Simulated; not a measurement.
# Ge2ZnCdNa4, PBEsol: a self-consistent calculation at fixed positions

Program: an electronic-structure code (development build), plane waves with its own PAW datasets. The cell is a crystal's, with a point defect. It was generated, and needn't be a real material.

## Input

Lengths are in Å, energies in eV and positions fractional. Keys for the starting density, mixing and convergence are left out.

```yaml
crystal:
  lattice:
    - [4.452611, 3.57474, 0.011318]
    - [4.5582, -3.705551, -0.094719]
    - [0.049903, -0.078604, -5.5177]
  atoms:
    - { symbol: Ge, position: [0.752053, 0.206407, 0.656333] }
    - { symbol: Ge, position: [0.231297, 0.782949, 0.202353] }
    - { symbol: Zn, position: [0.468498, 0.538675, 0.982051] }
    - { symbol: Cd, position: [0.485354, 0.488036, 0.522879] }
    - { symbol: Na, position: [0.267903, 0.992428, 0.741643] }
    - { symbol: Na, position: [0.697051, 0.962048, 0.233435] }
    - { symbol: Na, position: [0.007789, 0.335239, 0.248934] }
    - { symbol: Na, position: [0.961106, 0.715315, 0.760493] }
kpoints:
  mp_grid: { grid: [3, 3, 3], shift: [0.5, 0.5, 0.0] }
magnetization:
  spin_polarized: false
scf:
  occupations: { method: fermi_dirac }
  lower_state_search: "off"
hamiltonian:
  pseudopotentials: { kind: paw }
  xc: pbesol
basis:
  ecutwfc: 420
```

## Result

- Free energy: -25874.0857 eV per cell, -3234.2607 eV per atom (its zero depends on the PAW datasets)
- Energy extrapolated to zero smearing: -25874.0577 eV per cell
- Valence electrons: 96
- k-points at the start of the run: 14
- Spin: not polarised

Electrons near each atom are the smooth valence density's integral over a sphere (radii in Å: Ge 1.40, Zn 1.40, Cd 1.40, Na 1.40). The spheres may overlap, only waves up to 11 Å⁻¹ are summed, and the values aren't ionic charges.

| Atom | Electrons |
|---|---|
| Ge 1 | 13.26 |
| Ge 2 | 13.09 |
| Zn 3 | 11.41 |
| Cd 4 | 19.21 |
| Na 5 | 8.33 |
| Na 6 | 8.30 |
| Na 7 | 8.28 |
| Na 8 | 8.30 |

Long-wave Fourier components of the smooth valence density, as its integral over the cell times exp(-iG·r), in electrons:

| h k l | d, Å | Re | Im |
|---|---|---|---|
| 0 1 0 | 5.741 | -12.0 | 4.65 |
| 1 0 0 | 5.582 | -14.1 | -2.48 |
| 0 0 1 | 5.515 | -9.02 | 2.19 |
| 1 1 0 | 4.503 | 37.1 | 3.54 |
| 0 1 1 | 4.046 | 12.9 | 12.8 |
| 1 0 -1 | 3.945 | 14.2 | -5.65 |
| 0 1 -1 | 3.912 | -1.76 | 13.8 |
| 1 0 1 | 3.902 | -0.70 | -11.8 |
| 1 -1 0 | 3.638 | -2.18 | 3.08 |
| 1 1 1 | 3.519 | -11.2 | 2.38 |
| 1 1 -1 | 3.458 | -5.73 | -8.83 |
| 1 -1 -1 | 3.077 | -23.5 | -5.15 |
| 1 -1 1 | 2.998 | 16.6 | 8.35 |
| 0 2 0 | 2.870 | 6.76 | 3.58 |

This state isn't known to be the ground state.
